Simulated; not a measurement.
# LuNi5, a composed functional: a self-consistent calculation at fixed positions

Program: an electronic-structure code (development build), plane waves with its own PAW datasets. The cell is a known structure type with other elements put in, at an estimated volume. It was generated, and needn't be a real material.

## Input

Lengths are in Å, energies in eV and positions fractional. Keys for the starting density, mixing and convergence are left out.

```yaml
crystal:
  lattice:
    - [0.0, 3.353294, 3.353294]
    - [3.353294, 0.0, 3.353294]
    - [3.353294, 3.353294, 0.0]
  atoms:
    - { symbol: Lu, position: [0.0, 0.0, 0.0] }
    - { symbol: Ni, position: [0.625, 0.625, 0.625] }
    - { symbol: Ni, position: [0.125, 0.625, 0.625] }
    - { symbol: Ni, position: [0.625, 0.625, 0.125] }
    - { symbol: Ni, position: [0.625, 0.125, 0.625] }
    - { symbol: Ni, position: [0.25, 0.25, 0.25] }
kpoints:
  mp_grid: { grid: [5, 5, 5], shift: [0.0, 0.0, 0.0] }
magnetization:
  spin_polarized: false
scf:
  occupations: { method: fermi_dirac }
  lower_state_search: "off"
hamiltonian:
  pseudopotentials: { kind: paw }
  xc: { exchange: { pbe: 0.48, b88: 0.52 }, correlation: pbesol }
basis:
  ecutwfc: 420
```

## Result

- Free energy: -44011.2526 eV per cell, -7335.2088 eV per atom (its zero depends on the PAW datasets)
- Energy extrapolated to zero smearing: -44011.1059 eV per cell
- Valence electrons: 115
- k-points at the start of the run: 10
- Spin: not polarised

Electrons near each atom are the smooth valence density's integral over a sphere (radii in Å: Lu 1.40, Ni 1.38). The spheres may overlap, only waves up to 11 Å⁻¹ are summed, and the values aren't ionic charges.

| Atom | Electrons |
|---|---|
| Lu 1 | 23.14 |
| Ni 2 | 17.91 |
| Ni 3 | 17.91 |
| Ni 4 | 17.91 |
| Ni 5 | 17.91 |
| Ni 6 | 17.46 |

Long-wave Fourier components of the smooth valence density, as the integral over the cell of the density times exp(-iG·r), in electrons:

| h k l | d, Å | Re | Im |
|---|---|---|---|
| 0 1 0 | 3.872 | -1.76 | 6.25 |
| 1 0 0 | 3.872 | -1.76 | 6.25 |
| 0 0 1 | 3.872 | -1.76 | 6.25 |
| 1 1 1 | 3.872 | -1.76 | -6.25 |
| 1 1 0 | 3.353 | 3.96 | 0.00 |
| 0 1 1 | 3.353 | 3.96 | 0.00 |
| 1 0 1 | 3.353 | 3.96 | 0.00 |
| 1 2 1 | 2.371 | 26.5 | 0.00 |
| 1 -1 0 | 2.371 | 26.5 | 0.00 |
| 2 1 1 | 2.371 | 26.5 | 0.00 |
| 0 1 -1 | 2.371 | 26.5 | 0.00 |
| 1 0 -1 | 2.371 | 26.5 | 0.00 |
| 1 1 2 | 2.371 | 26.5 | 0.00 |
| 0 2 1 | 2.022 | 27.6 | 25.5 |

This state isn't known to be the ground state. Spin polarisation was switched off, and a magnetic state may lie much lower.
